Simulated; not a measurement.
# Bi2YIO4, Hartree-Fock: a self-consistent calculation at fixed positions

Program: an electronic-structure code (development build), plane waves with its own PAW datasets. The cell is strained, with displaced atoms. It was generated, and needn't be a real material.

## Input

Lengths are in Å, energies in eV and positions fractional. Keys for the starting density, mixing and convergence are left out.

```yaml
crystal:
  lattice:
    - [4.009361, -8.7e-05, -0.000366]
    - [-8.7e-05, 4.009304, -8.0e-06]
    - [-0.000896, -2.0e-05, 9.826277]
  atoms:
    - { symbol: Bi, position: [0.466165, 0.552532, 0.721524] }
    - { symbol: Bi, position: [0.419167, 0.492522, 0.253171] }
    - { symbol: "Y", position: [0.987751, 0.00057, 0.979766] }
    - { symbol: I, position: [0.948698, 0.94747, 0.505775] }
    - { symbol: O, position: [0.496369, 0.990187, 0.84694] }
    - { symbol: O, position: [0.997856, 0.507886, 0.842379] }
    - { symbol: O, position: [0.500586, 0.97788, 0.154718] }
    - { symbol: O, position: [0.009277, 0.435897, 0.144193] }
kpoints:
  mp_grid: { grid: [3, 3, 1], shift: [0, 0, 0] }
magnetization:
  spin_polarized: false
scf:
  occupations: { method: fermi_dirac, width: 0.0174 }
hamiltonian:
  pseudopotentials: { kind: paw }
  xc: hf
basis:
  ecutwfc: 420
```

## Result

The hybrid ran on the mesh above. Its free energy and density were then corrected to a 5×5×2 mesh, by adding the change that a PBE run showed between the two meshes.

- Free energy: -38017.8167 eV per cell, -4752.2271 eV per atom (its zero depends on the PAW datasets)
- Valence electrons: 82
- k-points at the start of the run: 5
- Spin: not polarised

Electrons near each atom are the smooth valence density's integral over a sphere (radii in Å: Bi 1.40, Y 1.40, I 1.40, O 0.95). The spheres may overlap, only waves up to 11 Å⁻¹ are summed, and the values aren't ionic charges.

| Atom | Electrons |
|---|---|
| Bi 1 | 12.47 |
| Bi 2 | 12.69 |
| Y 3 | 8.52 |
| I 4 | 15.19 |
| O 5 | 5.81 |
| O 6 | 5.80 |
| O 7 | 5.78 |
| O 8 | 5.85 |

Long-wave Fourier components of the smooth valence density, as the integral over the cell of the density times exp(-iG·r), in electrons:

| h k l | d, Å | Re | Im |
|---|---|---|---|
| 0 0 1 | 9.826 | 4.66 | 1.84 |
| 0 0 2 | 4.913 | -7.93 | -2.77 |
| 1 0 0 | 4.009 | 0.26 | -2.70 |
| 0 1 0 | 4.009 | -0.29 | 5.96 |
| 1 0 -1 | 3.712 | 0.06 | -3.83 |
| 0 1 -1 | 3.712 | 2.06 | -6.18 |
| 0 1 1 | 3.712 | -7.97 | -3.63 |
| 1 0 1 | 3.712 | -5.86 | -2.32 |
| 0 0 3 | 3.275 | -19.4 | 3.53 |
| 1 0 -2 | 3.107 | 30.3 | 6.43 |
| 0 1 -2 | 3.106 | 30.3 | -1.49 |
| 0 1 2 | 3.106 | 29.2 | 4.26 |
| 1 0 2 | 3.106 | 29.3 | 11.9 |
| 1 -1 0 | 2.835 | 10.0 | 9.89 |

This state isn't known to be the ground state.
